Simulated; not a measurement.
# YSbNi, PBE: a self-consistent calculation at fixed positions

Program: an electronic-structure code (development build), plane waves with its own PAW datasets. The cell is a slab in vacuum. It was generated, and needn't be a real material.

## Input

Lengths are in Å, energies in eV and positions fractional. Keys for the starting density, mixing and convergence are left out.

```yaml
crystal:
  lattice:
    - [4.59619, 0.0, 0.0]
    - [2.371854, 3.752677, 0.0]
    - [0.0, 0.0, 11.508089]
  atoms:
    - { symbol: "Y", position: [0.774194, 0.707565, 0.211336] }
    - { symbol: Sb, position: [0.129651, 0.997622, 0.103585] }
    - { symbol: Ni, position: [0.414752, 0.38065, 0.168788] }
kpoints:
  mp_grid: { grid: [5, 5, 1], shift: [0.5, 0.5, 0.0] }
magnetization:
  spin_polarized: false
scf:
  occupations: { method: fermi_dirac }
  lower_state_search: "off"
hamiltonian:
  pseudopotentials: { kind: paw }
  xc: pbe
basis:
  ecutwfc: 420
```

## Result

- Free energy: -16172.4497 eV per cell, -5390.8166 eV per atom (its zero depends on the PAW datasets)
- Energy extrapolated to zero smearing: -16172.4282 eV per cell
- Valence electrons: 44
- k-points at the start of the run: 13
- Spin: not polarised

Electrons near each atom are the smooth valence density's integral over a sphere (radii in Å: Y 1.40, Sb 1.40, Ni 1.38). The spheres may overlap, only waves up to 11 Å⁻¹ are summed, and the values aren't ionic charges.

| Atom | Electrons |
|---|---|
| Y 1 | 9.13 |
| Sb 2 | 13.32 |
| Ni 3 | 17.79 |

Long-wave Fourier components of the smooth valence density, as its integral over the cell times exp(-iG·r), in electrons:

| h k l | d, Å | Re | Im |
|---|---|---|---|
| 0 0 1 | 11.508 | 22.6 | -34.1 |
| 0 0 2 | 5.754 | -13.0 | -30.5 |
| 1 1 0 | 3.954 | 5.17 | 6.14 |
| 1 0 0 | 3.885 | -4.71 | -9.03 |
| 0 0 3 | 3.836 | -23.7 | -4.01 |
| 0 1 0 | 3.753 | -2.20 | -3.87 |
| 1 1 1 | 3.739 | 13.5 | -1.04 |
| 1 1 -1 | 3.739 | -1.07 | 2.77 |
| 1 0 1 | 3.681 | -5.51 | -2.15 |
| 1 0 -1 | 3.681 | 4.80 | -14.0 |
| 0 1 1 | 3.568 | -0.49 | 1.57 |
| 0 1 -1 | 3.568 | 5.26 | -8.07 |
| 1 1 2 | 3.259 | 9.34 | -15.3 |
| 1 1 -2 | 3.259 | 0.01 | -1.32 |

This state isn't known to be the ground state.
